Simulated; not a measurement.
# Nb2P2S4NiAu, a composed functional: a self-consistent calculation at fixed positions

Program: an electronic-structure code (development build), plane waves with its own PAW datasets. The cell is a stack of two films. It was generated, and needn't be a real material.

## Input

Lengths are in Å, energies in eV and positions fractional. Keys for the starting density, mixing and convergence are left out.

```yaml
crystal:
  lattice:
    - [6.953161, 0.018765, 0.016775]
    - [-0.880005, -3.34062, 0.002005]
    - [0.018479, -0.009342, 7.567699]
  atoms:
    - { symbol: Nb, position: [0.341691, 0.084213, 0.354851] }
    - { symbol: Nb, position: [0.886311, 0.859055, 0.20979] }
    - { symbol: P, position: [0.180999, 0.505593, 0.126467] }
    - { symbol: P, position: [0.044431, 0.454323, 0.426216] }
    - { symbol: S, position: [0.616343, 0.209498, 0.114635] }
    - { symbol: S, position: [0.603573, 0.692488, 0.444934] }
    - { symbol: S, position: [0.179474, 0.27129, 0.912256] }
    - { symbol: S, position: [0.720369, 0.529861, 0.848855] }
    - { symbol: Ni, position: [0.430315, 0.90644, 0.872934] }
    - { symbol: Au, position: [0.03002, 0.705737, 0.690185] }
kpoints:
  mp_grid: { grid: [3, 5, 3], shift: [0.0, 0.0, 0.0] }
magnetization:
  spin_polarized: false
scf:
  occupations: { method: fermi_dirac }
  lower_state_search: "off"
hamiltonian:
  pseudopotentials: { kind: paw }
  xc: { exchange: r2scan, correlation: pbesol }
basis:
  ecutwfc: 500
```

## Result

- Free energy: -33327.1191 eV per cell, -3332.7119 eV per atom (its zero depends on the PAW datasets)
- Energy extrapolated to zero smearing: -33327.0175 eV per cell
- Valence electrons: 97
- k-points at the start of the run: 23
- Spin: not polarised

Electrons near each atom are the smooth valence density's integral over a sphere (radii in Å: Nb 1.40, P 1.39, S 1.32, Ni 1.38, Au 1.40). The spheres may overlap, only waves up to 11 Å⁻¹ are summed, and the values aren't ionic charges.

| Atom | Electrons |
|---|---|
| Nb 1 | 11.22 |
| Nb 2 | 11.23 |
| P 3 | 5.51 |
| P 4 | 5.09 |
| S 5 | 5.54 |
| S 6 | 5.40 |
| S 7 | 5.95 |
| S 8 | 5.35 |
| Ni 9 | 17.41 |
| Au 10 | 18.06 |

Long-wave Fourier components of the smooth valence density, as its integral over the cell times exp(-iG·r), in electrons:

| h k l | d, Å | Re | Im |
|---|---|---|---|
| 0 0 1 | 7.568 | 6.97 | 5.10 |
| 1 0 0 | 6.719 | 2.85 | -10.3 |
| 1 0 1 | 5.038 | -4.66 | 2.61 |
| 1 0 -1 | 5.011 | -16.6 | -1.65 |
| 0 0 2 | 3.784 | -14.8 | 14.3 |
| 2 0 0 | 3.360 | 15.9 | 8.00 |
| 1 -1 0 | 3.353 | -11.9 | -16.1 |
| 0 1 0 | 3.338 | 11.5 | 19.1 |
| 1 0 2 | 3.304 | -1.09 | -27.5 |
| 1 0 -2 | 3.289 | -24.5 | 24.3 |
| 2 0 1 | 3.077 | 4.14 | 19.6 |
| 1 -1 1 | 3.066 | -2.00 | -10.2 |
| 1 -1 -1 | 3.066 | -10.4 | 24.0 |
| 2 0 -1 | 3.064 | -7.48 | -9.64 |

This state isn't known to be the ground state.
